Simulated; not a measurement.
# Fe10Gd2, PBE: a self-consistent calculation at fixed positions

Program: an electronic-structure code (development build), plane waves with its own PAW datasets. The cell is a slab in vacuum. It was generated, and needn't be a real material.

## Input

Lengths are in Å, energies in eV and positions fractional. Keys for the starting density, mixing and convergence are left out.

```yaml
crystal:
  lattice:
    - [3.930927, 0.0, 0.0]
    - [0.105975, 4.729576, 0.0]
    - [0.0, 0.0, 19.568437]
  atoms:
    - { symbol: Fe, position: [0.468906, 0.955426, 0.191384] }
    - { symbol: Fe, position: [0.467383, 0.464665, 0.409323] }
    - { symbol: Fe, position: [0.457983, 0.700854, 0.100615] }
    - { symbol: Fe, position: [0.467989, 0.242397, 0.295606] }
    - { symbol: Fe, position: [0.460112, 0.450554, 0.191117] }
    - { symbol: Fe, position: [0.571793, 0.994263, 0.401256] }
    - { symbol: Fe, position: [0.030494, 0.708929, 0.155911] }
    - { symbol: Fe, position: [0.988664, 0.2373, 0.369511] }
    - { symbol: Fe, position: [0.995108, 0.712904, 0.010026] }
    - { symbol: Fe, position: [0.993548, 0.247625, 0.22027] }
    - { symbol: Gd, position: [0.986287, 0.166041, 0.095895] }
    - { symbol: Gd, position: [0.9487, 0.745396, 0.29834] }
kpoints:
  mp_grid: { grid: [5, 4, 1], shift: [0.0, 0.5, 0.0] }
magnetization:
  spin_polarized: false
scf:
  occupations: { method: fermi_dirac }
  lower_state_search: "off"
hamiltonian:
  pseudopotentials: { kind: paw }
  xc: pbe
basis:
  ecutwfc: 420
```

## Result

- Free energy: -63444.5512 eV per cell, -5287.0459 eV per atom (its zero depends on the PAW datasets)
- Energy extrapolated to zero smearing: -63443.5426 eV per cell
- Valence electrons: 196
- k-points at the start of the run: 10
- Spin: not polarised

Electrons near each atom are the smooth valence density's integral over a sphere (radii in Å: Fe 1.40, Gd 1.40). The spheres may overlap, only waves up to 11 Å⁻¹ are summed, and the values aren't ionic charges.

| Atom | Electrons |
|---|---|
| Fe 1 | 16.51 |
| Fe 2 | 15.68 |
| Fe 3 | 16.57 |
| Fe 4 | 16.17 |
| Fe 5 | 16.78 |
| Fe 6 | 15.89 |
| Fe 7 | 16.82 |
| Fe 8 | 16.15 |
| Fe 9 | 15.20 |
| Fe 10 | 16.42 |
| Gd 11 | 16.21 |
| Gd 12 | 16.04 |

Long-wave Fourier components of the smooth valence density, as the integral over the cell of the density times exp(-iG·r), in electrons:

| h k l | d, Å | Re | Im |
|---|---|---|---|
| 0 0 1 | 19.568 | 19.6 | -140 |
| 0 0 2 | 9.784 | -33.6 | -11.2 |
| 0 0 3 | 6.523 | -1.35 | -28.1 |
| 0 0 4 | 4.892 | -28.9 | 16.9 |
| 0 1 0 | 4.730 | -1.72 | -2.57 |
| 0 1 1 | 4.597 | -15.6 | 29.3 |
| 0 1 -1 | 4.597 | 8.92 | 30.4 |
| 0 1 2 | 4.258 | 22.8 | 23.5 |
| 0 1 -2 | 4.258 | -27.4 | 17.5 |
| 1 0 0 | 3.930 | 1.60 | -4.23 |
| 0 0 5 | 3.914 | 31.8 | 10.7 |
| 1 0 1 | 3.853 | 20.3 | -3.87 |
| 1 0 -1 | 3.853 | 29.0 | -12.7 |
| 0 1 3 | 3.829 | 10.1 | -5.38 |

This state isn't known to be the ground state. Spin polarisation was switched off, and a magnetic state may lie much lower.
